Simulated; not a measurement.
# AgO2Co, r2SCAN: a self-consistent calculation at fixed positions

Program: an electronic-structure code (development build), plane waves with its own PAW datasets. The cell is a known structure type with other elements put in, at an estimated volume. It was generated, and needn't be a real material.

## Input

Lengths are in Å, energies in eV and positions fractional. Keys for the starting density, mixing and convergence are left out.

```yaml
crystal:
  lattice:
    - [3.065879, 0.0, 0.0]
    - [-1.532939, 2.655131, 0.0]
    - [-1.532939, 0.88504, 6.251271]
  atoms:
    - { symbol: Ag, position: [0.0, 0.0, 0.0] }
    - { symbol: O, position: [0.1112, 0.8888, 0.3336] }
    - { symbol: O, position: [0.8888, 0.1112, 0.6664] }
    - { symbol: Co, position: [0.5, 0.5, 0.5] }
kpoints:
  mp_grid: { grid: [7, 7, 3], shift: [0.0, 0.0, 0.0] }
magnetization:
  spin_polarized: false
scf:
  occupations: { method: fermi_dirac }
  lower_state_search: "off"
hamiltonian:
  pseudopotentials: { kind: paw }
  xc: r2scan
basis:
  ecutwfc: 500
```

## Result

- Free energy: -13870.6685 eV per cell, -3467.6671 eV per atom (its zero depends on the PAW datasets)
- Energy extrapolated to zero smearing: -13870.6678 eV per cell
- Valence electrons: 48
- k-points at the start of the run: 44
- Spin: not polarised

Electrons near each atom are the smooth valence density's integral over a sphere (radii in Å: Ag 1.40, O 0.95, Co 1.39). The spheres may overlap, only waves up to 11 Å⁻¹ are summed, and the values aren't ionic charges.

| Atom | Electrons |
|---|---|
| Ag 1 | 18.09 |
| O 2 | 5.63 |
| O 3 | 5.63 |
| Co 4 | 16.77 |

Long-wave Fourier components of the smooth valence density, as its integral over the cell times exp(-iG·r), in electrons:

| h k l | d, Å | Re | Im |
|---|---|---|---|
| 0 0 1 | 6.251 | -4.17 | 0.00 |
| 0 0 2 | 3.126 | 21.2 | 0.00 |
| 0 1 0 | 2.629 | 5.90 | 0.00 |
| 1 0 0 | 2.629 | 5.90 | 0.00 |
| 1 -1 -1 | 2.629 | 5.90 | 0.00 |
| 0 1 1 | 2.555 | 23.8 | 0.00 |
| 1 0 -1 | 2.555 | 23.8 | 0.00 |
| 1 -1 0 | 2.555 | 23.8 | 0.00 |
| 0 1 -1 | 2.310 | 14.0 | 0.00 |
| 1 0 1 | 2.310 | 14.0 | 0.00 |
| 1 -1 -2 | 2.310 | 14.0 | 0.00 |
| 0 1 2 | 2.167 | -7.05 | 0.00 |
| 1 0 -2 | 2.167 | -7.05 | 0.00 |
| 1 -1 1 | 2.167 | -7.05 | 0.00 |

This state isn't known to be the ground state.
